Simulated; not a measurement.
# Cu2Cr4O8, PBE +U: a self-consistent calculation at fixed positions

Program: an electronic-structure code (development build), plane waves with its own PAW datasets. The cell is a known structure type with other elements put in, at an estimated volume. It was generated, and needn't be a real material.

## Input

Lengths are in Å, energies in eV and positions fractional. Keys for the starting density, mixing and convergence are left out.

```yaml
crystal:
  lattice:
    - [0.0, 4.12498031, 4.12498031]
    - [4.12498031, 0.0, 4.12498031]
    - [4.12498031, 4.12498031, 0.0]
  atoms:
    - { symbol: Cu, position: [0.125, 0.125, 0.125] }
    - { symbol: Cu, position: [0.875, 0.875, 0.875] }
    - { symbol: Cr, position: [0.5, 0.5, 0.5] }
    - { symbol: Cr, position: [0.0, 0.5, 0.5] }
    - { symbol: Cr, position: [0.5, 0.5, 0.0] }
    - { symbol: Cr, position: [0.5, 0.0, 0.5] }
    - { symbol: O, position: [0.265, 0.265, 0.265] }
    - { symbol: O, position: [0.295, 0.735, 0.735] }
    - { symbol: O, position: [0.265, 0.265, 0.705] }
    - { symbol: O, position: [0.735, 0.295, 0.735] }
    - { symbol: O, position: [0.705, 0.265, 0.265] }
    - { symbol: O, position: [0.735, 0.735, 0.735] }
    - { symbol: O, position: [0.265, 0.705, 0.265] }
    - { symbol: O, position: [0.735, 0.735, 0.295] }
kpoints:
  mp_grid: { grid: [4, 4, 4], shift: [0.0, 0.0, 0.0] }
magnetization:
  spin_polarized: true
scf:
  occupations: { method: fermi_dirac }
hamiltonian:
  pseudopotentials: { kind: paw }
  xc: pbe
  hubbard:
    projectors: atomic
    sites:
      - { species: Cr, l: d, u_eff: 4.58 }
      - { species: Cu, l: d, u_eff: 4.06 }
basis:
  ecutwfc: 420
```

## Result

- Free energy: -31287.3576 eV per cell, -2234.8113 eV per atom (its zero depends on the PAW datasets)
- Energy extrapolated to zero smearing: -31287.2463 eV per cell
- Valence electrons: 142
- k-points at the start of the run: 8
- Spin: collinear
- Total spin moment of the cell: about 10.0 μB

Electrons near each atom are the smooth valence density's integral over a sphere (radii in Å: Cu 1.40, Cr 1.40, O 0.95). The spheres may overlap, only waves up to 11 Å⁻¹ are summed, and the values aren't ionic charges. The spin moments are the program's own, from other spheres that don't overlap.

| Atom | Electrons | Spin moment, μB |
|---|---|---|
| Cu 1 | 18.81 | -0.31 |
| Cu 2 | 18.81 | -0.31 |
| Cr 3 | 14.47 | 2.37 |
| Cr 4 | 14.47 | 2.37 |
| Cr 5 | 14.47 | 2.37 |
| Cr 6 | 14.47 | 2.37 |
| O 7 | 5.78 | -0.14 |
| O 8 | 5.78 | -0.14 |
| O 9 | 5.78 | -0.14 |
| O 10 | 5.78 | -0.14 |
| O 11 | 5.78 | -0.14 |
| O 12 | 5.78 | -0.14 |
| O 13 | 5.78 | -0.14 |
| O 14 | 5.78 | -0.14 |

Long-wave Fourier components of the smooth valence density, as its integral over the cell times exp(-iG·r), in electrons:

| h k l | d, Å | Re | Im |
|---|---|---|---|
| 0 0 1 | 4.763 | -5.32 | 0.00 |
| 0 1 0 | 4.763 | -5.32 | 0.00 |
| 1 0 0 | 4.763 | -5.32 | 0.00 |
| 1 1 1 | 4.763 | 5.32 | 0.00 |
| 1 2 1 | 2.917 | -30.0 | 0.00 |
| 2 1 1 | 2.917 | -30.0 | 0.00 |
| 0 1 -1 | 2.917 | 30.0 | 0.00 |
| 1 0 -1 | 2.917 | 30.0 | 0.00 |
| 1 1 2 | 2.917 | -30.0 | 0.00 |
| 1 -1 0 | 2.917 | 30.0 | 0.00 |
| 0 1 2 | 2.487 | -33.5 | 0.00 |
| 0 2 1 | 2.487 | -33.5 | 0.00 |
| 1 0 2 | 2.487 | -33.5 | 0.00 |
| 1 2 2 | 2.487 | -33.5 | 0.00 |

This state isn't known to be the ground state.
